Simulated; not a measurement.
# Li2SrCuO6, a composed functional: a self-consistent calculation at fixed positions

Program: an electronic-structure code (development build), plane waves with its own PAW datasets. The cell is a known structure type with other elements put in, at an estimated volume. It was generated, and needn't be a real material.

## Input

Lengths are in Å, energies in eV and positions fractional. Keys for the starting density, mixing and convergence are left out.

```yaml
crystal:
  lattice:
    - [2.55519411, 4.42572317, 0.0]
    - [-2.55519411, 4.42572317, 0.0]
    - [-2.55519411, 1.47523771, 4.56087186]
  atoms:
    - { symbol: Li, position: [0.286, 0.428, 0.858] }
    - { symbol: Li, position: [0.765, 0.47, 0.295] }
    - { symbol: Sr, position: [0.0002, 0.9996, 0.0006] }
    - { symbol: Cu, position: [0.4942, 0.0116, 0.4826] }
    - { symbol: O, position: [0.127, 0.162, 0.213] }
    - { symbol: O, position: [0.711, 0.914, 0.213] }
    - { symbol: O, position: [0.375, 0.498, 0.213] }
    - { symbol: O, position: [0.223, 0.16, 0.731] }
    - { symbol: O, position: [0.617, 0.492, 0.731] }
    - { symbol: O, position: [0.891, 0.886, 0.731] }
kpoints:
  mp_grid: { grid: [4, 5, 4], shift: [0.0, 0.5, 0.5] }
magnetization:
  spin_polarized: false
scf:
  occupations: { method: fermi_dirac, width: 0.0244 }
  lower_state_search: "off"
hamiltonian:
  pseudopotentials: { kind: paw }
  xc:
    exchange: { pbe: { weight: 1.0, kappa: 1.082, mu: 0.1426 } }
    correlation: { pbe: { weight: 1.0, beta: 0.0776 } }
basis:
  ecutwfc: 420
```

## Result

- Free energy: -13846.5572 eV per cell, -1384.6557 eV per atom (its zero depends on the PAW datasets)
- Energy extrapolated to zero smearing: -13846.5453 eV per cell
- Valence electrons: 71
- k-points at the start of the run: 40
- Spin: not polarised

Electrons near each atom are the smooth valence density's integral over a sphere (radii in Å: Li 1.40, Sr 1.40, Cu 1.40, O 0.95). The spheres may overlap, only waves up to 11 Å⁻¹ are summed, and the values aren't ionic charges.

| Atom | Electrons |
|---|---|
| Li 1 | 3.68 |
| Li 2 | 3.35 |
| Sr 3 | 9.66 |
| Cu 4 | 19.10 |
| O 5 | 5.56 |
| O 6 | 5.56 |
| O 7 | 5.56 |
| O 8 | 5.51 |
| O 9 | 5.51 |
| O 10 | 5.51 |

Long-wave Fourier components of the smooth valence density, as its integral over the cell times exp(-iG·r), in electrons:

| h k l | d, Å | Re | Im |
|---|---|---|---|
| 0 0 1 | 4.561 | -6.92 | -1.86 |
| 1 1 0 | 4.211 | -10.2 | 1.27 |
| 0 1 1 | 4.211 | -10.2 | -1.27 |
| 1 0 0 | 4.211 | -10.2 | -1.27 |
| 0 1 0 | 3.716 | 20.7 | -5.34 |
| 1 0 -1 | 3.716 | 20.7 | -5.34 |
| 1 1 1 | 3.716 | 20.7 | 5.34 |
| 1 0 1 | 2.707 | 16.7 | 1.07 |
| 1 1 -1 | 2.707 | 16.7 | -1.08 |
| 0 1 2 | 2.707 | 16.7 | 1.07 |
| 1 2 1 | 2.555 | 9.43 | -0.37 |
| 1 -1 -1 | 2.555 | 9.43 | -0.37 |
| 2 1 0 | 2.555 | 9.43 | 0.37 |
| 0 1 -1 | 2.328 | -9.40 | 1.67 |

This state isn't known to be the ground state.
